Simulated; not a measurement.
# Tl4Se4S, a composed functional: a self-consistent calculation at fixed positions

Program: an electronic-structure code (development build), plane waves with its own PAW datasets. The cell is a crystal's, with a point defect. It was generated, and needn't be a real material.

## Input

Lengths are in Å, energies in eV and positions fractional. Keys for the starting density, mixing and convergence are left out.

```yaml
crystal:
  lattice:
    - [-4.165474, 4.194832, 3.634482]
    - [4.16236, -4.197338, 3.633786]
    - [4.148289, 4.180154, -3.637353]
  atoms:
    - { symbol: Tl, position: [0.25242, 0.229972, 0.989185] }
    - { symbol: Tl, position: [0.751134, 0.711051, 0.002964] }
    - { symbol: Tl, position: [0.783497, 0.275841, 0.513705] }
    - { symbol: Tl, position: [0.23158, 0.70971, 0.493175] }
    - { symbol: Se, position: [0.664768, 0.17125, 0.848017] }
    - { symbol: Se, position: [0.15841, 0.310866, 0.503405] }
    - { symbol: Se, position: [0.286224, 0.765281, 0.084967] }
    - { symbol: Se, position: [0.827591, 0.73546, 0.528594] }
    - { symbol: S, position: [0.635178, 0.82142, 0.439175] }
kpoints:
  mp_grid: { grid: [2, 2, 2], shift: [0, 0, 0] }
magnetization:
  spin_polarized: false
scf:
  occupations: { method: fermi_dirac }
hamiltonian:
  pseudopotentials: { kind: paw }
  xc: { exchange: pbe, correlation: pbe, exx: { coeff: 0.221 } }
basis:
  ecutwfc: 420
```

## Result

The hybrid ran on the mesh above. Its free energy and density were then corrected to a 4×4×3 mesh, by adding the change that a PBE run showed between the two meshes.

- Free energy: -68558.1784 eV per cell, -7617.5754 eV per atom (its zero depends on the PAW datasets)
- Valence electrons: 122
- k-points at the start of the run: 8
- Spin: not polarised

Electrons near each atom are the smooth valence density's integral over a sphere (radii in Å: Tl 1.40, Se 1.40, S 1.32). The spheres may overlap, only waves up to 11 Å⁻¹ are summed, and the values aren't ionic charges.

| Atom | Electrons |
|---|---|
| Tl 1 | 11.13 |
| Tl 2 | 11.12 |
| Tl 3 | 11.30 |
| Tl 4 | 11.26 |
| Se 5 | 14.82 |
| Se 6 | 15.02 |
| Se 7 | 14.79 |
| Se 8 | 15.79 |
| S 9 | 6.37 |

Long-wave Fourier components of the smooth valence density, as its integral over the cell times exp(-iG·r), in electrons:

| h k l | d, Å | Re | Im |
|---|---|---|---|
| 1 -1 0 | 5.911 | -6.96 | 7.45 |
| 0 0 1 | 5.887 | -12.1 | 6.44 |
| 0 1 -1 | 5.491 | -6.10 | -3.34 |
| 1 0 0 | 5.487 | 4.06 | 2.17 |
| 1 0 -1 | 5.473 | -3.62 | -6.49 |
| 0 1 0 | 5.469 | -1.96 | 6.20 |
| 1 -1 1 | 4.188 | 1.56 | -13.4 |
| 1 -1 -1 | 4.155 | -5.96 | -8.50 |
| 1 1 -1 | 3.634 | 19.3 | 0.37 |
| 1 -2 1 | 3.330 | 23.9 | 4.39 |
| 2 -1 0 | 3.329 | 28.1 | 5.43 |
| 0 1 -2 | 3.322 | -30.5 | 4.94 |
| 1 0 1 | 3.320 | -32.9 | -7.88 |
| 2 -1 -1 | 3.318 | -22.9 | -6.83 |

This state isn't known to be the ground state.
